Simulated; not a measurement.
# Li4O6Pb4, PBE: a self-consistent calculation at fixed positions

Program: an electronic-structure code (development build), plane waves with its own PAW datasets. The cell is a known structure type with other elements put in, at an estimated volume. It was generated, and needn't be a real material.

## Input

Lengths are in Å, energies in eV and positions fractional. Keys for the starting density, mixing and convergence are left out.

```yaml
crystal:
  lattice:
    - [-3.674555, 3.674555, 3.674555]
    - [3.674555, -3.674555, 3.674555]
    - [3.674555, 3.674555, -3.674555]
  atoms:
    - { symbol: Li, position: [0.0464, 0.0464, 0.0464] }
    - { symbol: Li, position: [0.5, 0.0, 0.4536] }
    - { symbol: Li, position: [0.4536, 0.5, 0.0] }
    - { symbol: Li, position: [0.0, 0.4536, 0.5] }
    - { symbol: O, position: [0.25, 0.5387, 0.2887] }
    - { symbol: O, position: [0.75, 0.9613, 0.2113] }
    - { symbol: O, position: [0.2887, 0.25, 0.5387] }
    - { symbol: O, position: [0.2113, 0.75, 0.9613] }
    - { symbol: O, position: [0.5387, 0.2887, 0.25] }
    - { symbol: O, position: [0.9613, 0.2113, 0.75] }
    - { symbol: Pb, position: [0.5124, 0.5124, 0.5124] }
    - { symbol: Pb, position: [0.5, 0.0, 0.9876] }
    - { symbol: Pb, position: [0.9876, 0.5, 0.0] }
    - { symbol: Pb, position: [0.0, 0.9876, 0.5] }
kpoints:
  mp_grid: { grid: [4, 4, 4], shift: [0.5, 0.5, 0.5] }
magnetization:
  spin_polarized: false
scf:
  occupations: { method: fermi_dirac }
  lower_state_search: "off"
hamiltonian:
  pseudopotentials: { kind: paw }
  xc: pbe
basis:
  ecutwfc: 420
```

## Result

- Free energy: -51840.0135 eV per cell, -3702.8581 eV per atom (its zero depends on the PAW datasets)
- Energy extrapolated to zero smearing: -51840.0124 eV per cell
- Valence electrons: 104
- k-points at the start of the run: 7
- Spin: not polarised

Electrons near each atom are the smooth valence density's integral over a sphere (radii in Å: Li 1.40, O 0.95, Pb 1.40). The spheres may overlap, only waves up to 11 Å⁻¹ are summed, and the values aren't ionic charges.

| Atom | Electrons |
|---|---|
| Li 1 | 2.48 |
| Li 2 | 2.48 |
| Li 3 | 2.48 |
| Li 4 | 2.48 |
| O 5 | 5.91 |
| O 6 | 5.91 |
| O 7 | 5.91 |
| O 8 | 5.91 |
| O 9 | 5.91 |
| O 10 | 5.91 |
| Pb 11 | 13.04 |
| Pb 12 | 13.04 |
| Pb 13 | 13.04 |
| Pb 14 | 13.04 |

Long-wave Fourier components of the smooth valence density, as its integral over the cell times exp(-iG·r), in electrons:

| h k l | d, Å | Re | Im |
|---|---|---|---|
| 0 0 1 | 5.197 | 0.00 | -7.45 |
| 0 1 0 | 5.197 | 0.00 | -7.45 |
| 0 1 -1 | 5.197 | 0.00 | 7.45 |
| 1 0 0 | 5.197 | 0.00 | -7.45 |
| 1 0 -1 | 5.197 | 0.00 | -7.45 |
| 1 -1 0 | 5.197 | 0.00 | 7.45 |
| 1 1 -1 | 3.675 | -37.1 | 0.00 |
| 1 -1 1 | 3.675 | -37.1 | 0.00 |
| 1 -1 -1 | 3.675 | -37.1 | 0.00 |
| 1 0 -2 | 3.000 | -3.68 | -8.68 |
| 1 -2 0 | 3.000 | 3.68 | 8.68 |
| 2 -1 -1 | 3.000 | -3.68 | 8.68 |
| 0 1 1 | 3.000 | 3.68 | 8.68 |
| 0 1 -2 | 3.000 | 3.68 | 8.68 |

This state isn't known to be the ground state.
